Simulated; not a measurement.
# Ir2Ga2Ho, a composed functional: a self-consistent calculation at fixed positions

Program: an electronic-structure code (development build), plane waves with its own PAW datasets. The cell is a known structure type with other elements put in, at an estimated volume. It was generated, and needn't be a real material.

## Input

Lengths are in Å, energies in eV and positions fractional. Keys for the starting density, mixing and convergence are left out.

```yaml
crystal:
  lattice:
    - [0.0, 4.262988, 0.0]
    - [4.262988, 0.0, 0.0]
    - [2.131494, 2.131494, -4.889559]
  atoms:
    - { symbol: Ir, position: [0.75, 0.25, 0.5] }
    - { symbol: Ir, position: [0.25, 0.75, 0.5] }
    - { symbol: Ga, position: [0.369, 0.369, 0.262] }
    - { symbol: Ga, position: [0.631, 0.631, 0.738] }
    - { symbol: Ho, position: [0.0, 0.0, 0.0] }
kpoints:
  mp_grid: { grid: [5, 5, 4], shift: [0.0, 0.0, 0.5] }
magnetization:
  spin_polarized: false
scf:
  occupations: { method: fermi_dirac }
  lower_state_search: standard
hamiltonian:
  pseudopotentials: { kind: paw }
  xc: { exchange: r2scan, correlation: pbesol }
basis:
  ecutwfc: 500
```

## Result

- Free energy: -42857.5663 eV per cell, -8571.5133 eV per atom (its zero depends on the PAW datasets)
- Energy extrapolated to zero smearing: -42857.3526 eV per cell
- Valence electrons: 81
- k-points at the start of the run: 50 (the crystal's symmetry wasn't imposed)
- Spin: not polarised

Electrons near each atom are the smooth valence density's integral over a sphere (radii in Å: Ir 1.40, Ga 1.40, Ho 1.40). The spheres may overlap, only waves up to 11 Å⁻¹ are summed, and the values aren't ionic charges.

| Atom | Electrons |
|---|---|
| Ir 1 | 16.20 |
| Ir 2 | 16.20 |
| Ga 3 | 12.76 |
| Ga 4 | 12.76 |
| Ho 5 | 18.80 |

Long-wave Fourier components of the smooth valence density, as its integral over the cell times exp(-iG·r), in electrons:

| h k l | d, Å | Re | Im |
|---|---|---|---|
| 0 0 1 | 4.890 | -12.1 | 0.00 |
| 0 1 0 | 3.908 | 1.69 | 0.00 |
| 0 1 1 | 3.908 | 1.69 | 0.00 |
| 1 0 0 | 3.908 | 1.69 | 0.00 |
| 1 0 1 | 3.908 | 1.69 | 0.00 |
| 1 1 1 | 3.014 | 11.7 | 0.00 |
| 1 -1 0 | 3.014 | 11.7 | 0.00 |
| 0 1 2 | 2.589 | 25.2 | 0.00 |
| 0 1 -1 | 2.589 | 25.2 | 0.00 |
| 1 0 2 | 2.589 | 25.2 | 0.00 |
| 1 0 -1 | 2.589 | 25.2 | 0.00 |
| 1 1 0 | 2.566 | 27.6 | 0.00 |
| 1 1 2 | 2.566 | 27.6 | 0.00 |
| 1 -1 1 | 2.566 | 27.6 | 0.00 |

This state isn't known to be the ground state.
